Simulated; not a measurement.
# Sn2Er2Pt3, a composed functional: a self-consistent calculation at fixed positions

Program: an electronic-structure code (development build), plane waves with its own PAW datasets. The cell is a crystal's, with a point defect. It was generated, and needn't be a real material.

## Input

Lengths are in Å, energies in eV and positions fractional. Keys for the starting density, mixing and convergence are left out.

```yaml
crystal:
  lattice:
    - [2.310873, 3.829639, -0.014563]
    - [-2.314593, 3.831787, -0.011892]
    - [-0.005309, -0.030354, 8.853802]
  atoms:
    - { symbol: Sn, position: [0.979859, 0.980671, 0.97275] }
    - { symbol: Sn, position: [0.928021, 0.993988, 0.526781] }
    - { symbol: Er, position: [0.259917, 0.392671, 0.28774] }
    - { symbol: Er, position: [0.650304, 0.623891, 0.749951] }
    - { symbol: Pt, position: [0.651222, 0.701454, 0.105933] }
    - { symbol: Pt, position: [0.307376, 0.251574, 0.890805] }
    - { symbol: Pt, position: [0.64351, 0.655173, 0.394076] }
kpoints:
  mp_grid: { grid: [5, 5, 2], shift: [0.0, 0.5, 0.5] }
magnetization:
  spin_polarized: false
scf:
  occupations: { method: fermi_dirac }
  lower_state_search: standard
hamiltonian:
  pseudopotentials: { kind: paw }
  xc: { exchange: r2scan, correlation: pbe }
basis:
  ecutwfc: 500
```

## Result

- Free energy: -73874.7342 eV per cell, -10553.5335 eV per atom (its zero depends on the PAW datasets)
- Energy extrapolated to zero smearing: -73874.3280 eV per cell
- Valence electrons: 126
- k-points at the start of the run: 25
- Spin: not polarised

Electrons near each atom are the smooth valence density's integral over a sphere (radii in Å: Sn 1.40, Er 1.40, Pt 1.40). The spheres may overlap, only waves up to 11 Å⁻¹ are summed, and the values aren't ionic charges.

| Atom | Electrons |
|---|---|
| Sn 1 | 12.45 |
| Sn 2 | 12.27 |
| Er 3 | 20.07 |
| Er 4 | 19.99 |
| Pt 5 | 17.11 |
| Pt 6 | 17.20 |
| Pt 7 | 17.24 |

Long-wave Fourier components of the smooth valence density, as its integral over the cell times exp(-iG·r), in electrons:

| h k l | d, Å | Re | Im |
|---|---|---|---|
| 0 0 1 | 8.854 | 8.21 | -5.21 |
| 0 0 2 | 4.427 | -3.96 | 22.0 |
| 0 1 0 | 3.961 | -17.0 | 13.3 |
| 1 0 0 | 3.958 | -12.9 | 11.3 |
| 1 1 0 | 3.831 | -18.2 | -14.1 |
| 1 0 -1 | 3.620 | 7.55 | -9.08 |
| 0 1 -1 | 3.619 | 4.76 | -16.0 |
| 0 1 1 | 3.612 | 6.06 | 5.22 |
| 1 0 1 | 3.607 | -11.5 | -6.90 |
| 1 1 -1 | 3.525 | -20.0 | -9.06 |
| 1 1 1 | 3.507 | 1.98 | 8.76 |
| 1 0 -2 | 2.957 | 2.13 | 11.7 |
| 0 1 -2 | 2.956 | 17.2 | 9.52 |
| 0 0 3 | 2.951 | 4.26 | -5.67 |

This state isn't known to be the ground state.
